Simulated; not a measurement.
# Bi2P6, PBE: a self-consistent calculation at fixed positions

Program: an electronic-structure code (development build), plane waves with its own PAW datasets. The cell is a known structure type with other elements put in, at an estimated volume. It was generated, and needn't be a real material.

## Input

Lengths are in Å, energies in eV and positions fractional. Keys for the starting density, mixing and convergence are left out.

```yaml
crystal:
  lattice:
    - [2.602366, 4.507427, 0.0]
    - [-2.602366, 4.507427, 0.0]
    - [0.0, 0.0, 9.210642]
  atoms:
    - { symbol: Bi, position: [0.3333, 0.3334, 0.25] }
    - { symbol: Bi, position: [0.6666, 0.6667, 0.75] }
    - { symbol: P, position: [0.0, 0.0, 0.25] }
    - { symbol: P, position: [0.0, 0.0, 0.75] }
    - { symbol: P, position: [0.3333, 0.3334, 0.583] }
    - { symbol: P, position: [0.6666, 0.6667, 0.083] }
    - { symbol: P, position: [0.3333, 0.3334, 0.917] }
    - { symbol: P, position: [0.6667, 0.6667, 0.417] }
kpoints:
  mp_grid: { grid: [4, 4, 2], shift: [0.0, 0.0, 0.0] }
magnetization:
  spin_polarized: false
scf:
  occupations: { method: fermi_dirac, width: 0.0419 }
  lower_state_search: "off"
hamiltonian:
  pseudopotentials: { kind: paw }
  xc: pbe
basis:
  ecutwfc: 420
```

## Result

- Free energy: -29318.0261 eV per cell, -3664.7533 eV per atom (its zero depends on the PAW datasets)
- Energy extrapolated to zero smearing: -29317.9892 eV per cell
- Valence electrons: 60
- k-points at the start of the run: 20
- Spin: not polarised

Electrons near each atom are the smooth valence density's integral over a sphere (radii in Å: Bi 1.40, P 1.39). The spheres may overlap, only waves up to 11 Å⁻¹ are summed, and the values aren't ionic charges.

| Atom | Electrons |
|---|---|
| Bi 1 | 12.60 |
| Bi 2 | 12.60 |
| P 3 | 3.95 |
| P 4 | 3.95 |
| P 5 | 3.85 |
| P 6 | 3.85 |
| P 7 | 3.85 |
| P 8 | 3.85 |

Long-wave Fourier components of the smooth valence density, as its integral over the cell times exp(-iG·r), in electrons:

| h k l | d, Å | Re | Im |
|---|---|---|---|
| 0 0 2 | 4.605 | -21.8 | 0.00 |
| 0 1 0 | 4.507 | -10.7 | 0.01 |
| 1 0 0 | 4.507 | -10.7 | 0.00 |
| 1 1 0 | 4.507 | -10.7 | 0.00 |
| 0 1 1 | 4.049 | -12.8 | 0.00 |
| 0 1 -1 | 4.049 | 12.8 | 0.00 |
| 1 0 1 | 4.049 | -12.8 | -0.01 |
| 1 0 -1 | 4.049 | 12.8 | 0.00 |
| 1 1 1 | 4.049 | 12.8 | 0.00 |
| 1 1 -1 | 4.049 | -12.8 | 0.00 |
| 0 1 2 | 3.221 | 2.60 | 0.00 |
| 0 1 -2 | 3.221 | 2.60 | 0.00 |
| 1 0 2 | 3.221 | 2.60 | 0.00 |
| 1 0 -2 | 3.221 | 2.60 | 0.00 |

This state isn't known to be the ground state.
